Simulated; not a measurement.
# F6CaPb, r2SCAN: a self-consistent calculation at fixed positions

Program: an electronic-structure code (development build), plane waves with its own PAW datasets. The cell is strained, with displaced atoms. It was generated, and needn't be a real material.

## Input

Lengths are in Å, energies in eV and positions fractional. Keys for the starting density, mixing and convergence are left out.

```yaml
crystal:
  lattice:
    - [0.063147, 4.089083, 4.38195]
    - [4.25103, 0.028087, 4.41701]
    - [4.201117, 4.074231, 0.077999]
  atoms:
    - { symbol: F, position: [0.758478, 0.256957, 0.249027] }
    - { symbol: F, position: [0.254411, 0.749949, 0.256131] }
    - { symbol: F, position: [0.259315, 0.747047, 0.742201] }
    - { symbol: F, position: [0.751081, 0.241597, 0.748616] }
    - { symbol: F, position: [0.233917, 0.24813, 0.758313] }
    - { symbol: F, position: [0.742313, 0.748572, 0.262149] }
    - { symbol: Ca, position: [0.497017, 0.504997, 0.49634] }
    - { symbol: Pb, position: [0.998072, 0.004925, 0.000515] }
kpoints:
  mp_grid: { grid: [4, 4, 4], shift: [0.0, 0.0, 0.5] }
magnetization:
  spin_polarized: false
scf:
  occupations: { method: fermi_dirac }
  lower_state_search: "off"
hamiltonian:
  pseudopotentials: { kind: paw }
  xc: r2scan
basis:
  ecutwfc: 500
```

## Result

- Free energy: -18605.8268 eV per cell, -2325.7284 eV per atom (its zero depends on the PAW datasets)
- Energy extrapolated to zero smearing: -18605.8268 eV per cell
- Valence electrons: 66
- k-points at the start of the run: 32
- Spin: not polarised

Electrons near each atom are the smooth valence density's integral over a sphere (radii in Å: F 0.96, Ca 1.40, Pb 1.40). The spheres may overlap, only waves up to 11 Å⁻¹ are summed, and the values aren't ionic charges.

| Atom | Electrons |
|---|---|
| F 1 | 6.74 |
| F 2 | 6.77 |
| F 3 | 6.73 |
| F 4 | 6.76 |
| F 5 | 6.72 |
| F 6 | 6.70 |
| Ca 7 | 9.11 |
| Pb 8 | 12.00 |

Long-wave Fourier components of the smooth valence density, as its integral over the cell times exp(-iG·r), in electrons:

| h k l | d, Å | Re | Im |
|---|---|---|---|
| 1 1 1 | 4.915 | 1.80 | -0.24 |
| 0 1 0 | 4.872 | 2.67 | -0.04 |
| 1 0 0 | 4.822 | 2.87 | 0.02 |
| 0 0 1 | 4.800 | 1.95 | -0.20 |
| 1 1 0 | 4.359 | 29.4 | -2.11 |
| 0 1 1 | 4.193 | 28.9 | -1.10 |
| 1 0 1 | 4.067 | 28.6 | 0.54 |
| 1 2 1 | 3.063 | 2.05 | -0.04 |
| 2 1 1 | 2.989 | 1.99 | -1.77 |
| 1 0 -1 | 2.983 | 2.08 | -0.54 |
| 0 1 -1 | 2.959 | 1.93 | -2.22 |
| 1 1 2 | 2.924 | 1.85 | -0.10 |
| 1 -1 0 | 2.915 | 1.80 | 2.23 |
| 2 2 1 | 2.630 | -1.06 | -0.26 |

This state isn't known to be the ground state.
